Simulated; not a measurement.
# OSi2Au2, r2SCAN: a self-consistent calculation at fixed positions

Program: an electronic-structure code (development build), plane waves with its own PAW datasets. The cell is a known structure type with other elements put in, then strained and with its atoms displaced. It was generated, and needn't be a real material.

## Input

Lengths are in Å, energies in eV and positions fractional. Keys for the starting density, mixing and convergence are left out.

```yaml
crystal:
  lattice:
    - [2.014305, 3.420088, -0.016451]
    - [-1.957151, 3.387091, -0.036975]
    - [0.035634, -0.053553, 6.883461]
  atoms:
    - { symbol: O, position: [0.009607, 0.987349, 0.99587] }
    - { symbol: Si, position: [0.344693, 0.342946, 0.25125] }
    - { symbol: Si, position: [0.675675, 0.640248, 0.745728] }
    - { symbol: Au, position: [0.325037, 0.358979, 0.627201] }
    - { symbol: Au, position: [0.663854, 0.671559, 0.372229] }
kpoints:
  mp_grid: { grid: [5, 5, 3], shift: [0.5, 0.5, 0.5] }
magnetization:
  spin_polarized: false
scf:
  occupations: { method: fermi_dirac }
  lower_state_search: "off"
hamiltonian:
  pseudopotentials: { kind: paw }
  xc: r2scan
basis:
  ecutwfc: 500
```

## Result

- Free energy: -28168.2315 eV per cell, -5633.6463 eV per atom (its zero depends on the PAW datasets)
- Energy extrapolated to zero smearing: -28168.1858 eV per cell
- Valence electrons: 52
- k-points at the start of the run: 38
- Spin: not polarised

Electrons near each atom are the smooth valence density's integral over a sphere (radii in Å: O 0.95, Si 1.40, Au 1.40). The spheres may overlap, only waves up to 11 Å⁻¹ are summed, and the values aren't ionic charges.

| Atom | Electrons |
|---|---|
| O 1 | 5.30 |
| Si 2 | 3.25 |
| Si 3 | 3.30 |
| Au 4 | 18.14 |
| Au 5 | 18.12 |

Long-wave Fourier components of the smooth valence density, as its integral over the cell times exp(-iG·r), in electrons:

| h k l | d, Å | Re | Im |
|---|---|---|---|
| 0 0 1 | 6.883 | -18.2 | 0.10 |
| 1 0 0 | 3.455 | -9.19 | -0.65 |
| 0 0 2 | 3.441 | 1.19 | 0.19 |
| 0 1 0 | 3.405 | -11.1 | 1.68 |
| 1 1 0 | 3.403 | -7.98 | 0.82 |
| 1 0 1 | 3.089 | 26.0 | 0.80 |
| 1 0 -1 | 3.087 | -0.61 | -0.76 |
| 0 1 -1 | 3.073 | 1.22 | 0.82 |
| 1 1 -1 | 3.070 | 25.5 | -1.43 |
| 0 1 1 | 3.032 | 26.1 | -1.83 |
| 1 1 1 | 3.031 | -1.28 | 0.65 |
| 0 1 -2 | 2.441 | 19.9 | -1.48 |
| 1 0 2 | 2.440 | -11.8 | -0.69 |
| 1 1 -2 | 2.439 | -12.2 | 0.93 |

This state isn't known to be the ground state.
